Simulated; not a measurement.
# H2O4In2, PBE: a self-consistent calculation at fixed positions

Program: an electronic-structure code (development build), plane waves with its own PAW datasets. The cell matches entry 1527723 of the Crystallography Open Database, at 1.041 times its volume per atom.

## Input

Lengths are in Å, energies in eV and positions fractional. Keys for the starting density, mixing and convergence are left out.

```yaml
crystal:
  lattice:
    - [5.33138, 0.0, 0.0]
    - [0.0, 4.621881, 0.0]
    - [0.0, 0.0, 3.314375]
  atoms:
    - { symbol: H, position: [0.52, 0.213, 0.0] }
    - { symbol: H, position: [0.02, 0.787, 0.5] }
    - { symbol: O, position: [0.636, 0.018, 0.0] }
    - { symbol: O, position: [0.136, 0.982, 0.5] }
    - { symbol: O, position: [0.362, 0.478, 0.0] }
    - { symbol: O, position: [0.862, 0.522, 0.5] }
    - { symbol: In, position: [0.0, 0.26438, 0.0] }
    - { symbol: In, position: [0.5, 0.73562, 0.5] }
kpoints:
  mp_grid: { grid: [4, 4, 5], shift: [0.5, 0.0, 0.5] }
magnetization:
  spin_polarized: false
scf:
  occupations: { method: fermi_dirac }
  lower_state_search: "off"
hamiltonian:
  pseudopotentials: { kind: paw }
  xc: pbe
basis:
  ecutwfc: 420
```

## Result

- Free energy: -13498.1973 eV per cell, -1687.2747 eV per atom (its zero depends on the PAW datasets)
- Energy extrapolated to zero smearing: -13498.1973 eV per cell
- Valence electrons: 52
- k-points at the start of the run: 18
- Spin: not polarised

Electrons near each atom are the smooth valence density's integral over a sphere (radii in Å: H 0.66, O 0.95, In 1.40). The spheres may overlap, only waves up to 11 Å⁻¹ are summed, and the values aren't ionic charges.

| Atom | Electrons |
|---|---|
| H 1 | 0.84 |
| H 2 | 0.84 |
| O 3 | 5.78 |
| O 4 | 5.78 |
| O 5 | 5.69 |
| O 6 | 5.69 |
| In 7 | 11.55 |
| In 8 | 11.55 |

Long-wave Fourier components of the smooth valence density, as its integral over the cell times exp(-iG·r), in electrons:

| h k l | d, Å | Re | Im |
|---|---|---|---|
| 0 1 0 | 4.622 | -1.49 | 0.00 |
| 1 1 0 | 3.492 | -0.03 | -14.0 |
| 1 -1 0 | 3.492 | 0.03 | 14.0 |
| 1 0 1 | 2.815 | 1.99 | 0.00 |
| 1 0 -1 | 2.815 | 1.99 | 0.00 |
| 0 1 1 | 2.693 | 0.00 | -16.6 |
| 0 1 -1 | 2.693 | 0.00 | -16.6 |
| 2 0 0 | 2.666 | 11.9 | -0.24 |
| 1 1 1 | 2.404 | -1.38 | 11.4 |
| 1 1 -1 | 2.404 | -1.38 | 11.4 |
| 1 -1 1 | 2.404 | -1.38 | 11.4 |
| 1 -1 -1 | 2.404 | -1.38 | 11.4 |
| 0 2 0 | 2.311 | 1.88 | 0.00 |
| 2 1 0 | 2.309 | -0.70 | -14.3 |

This state isn't known to be the ground state.
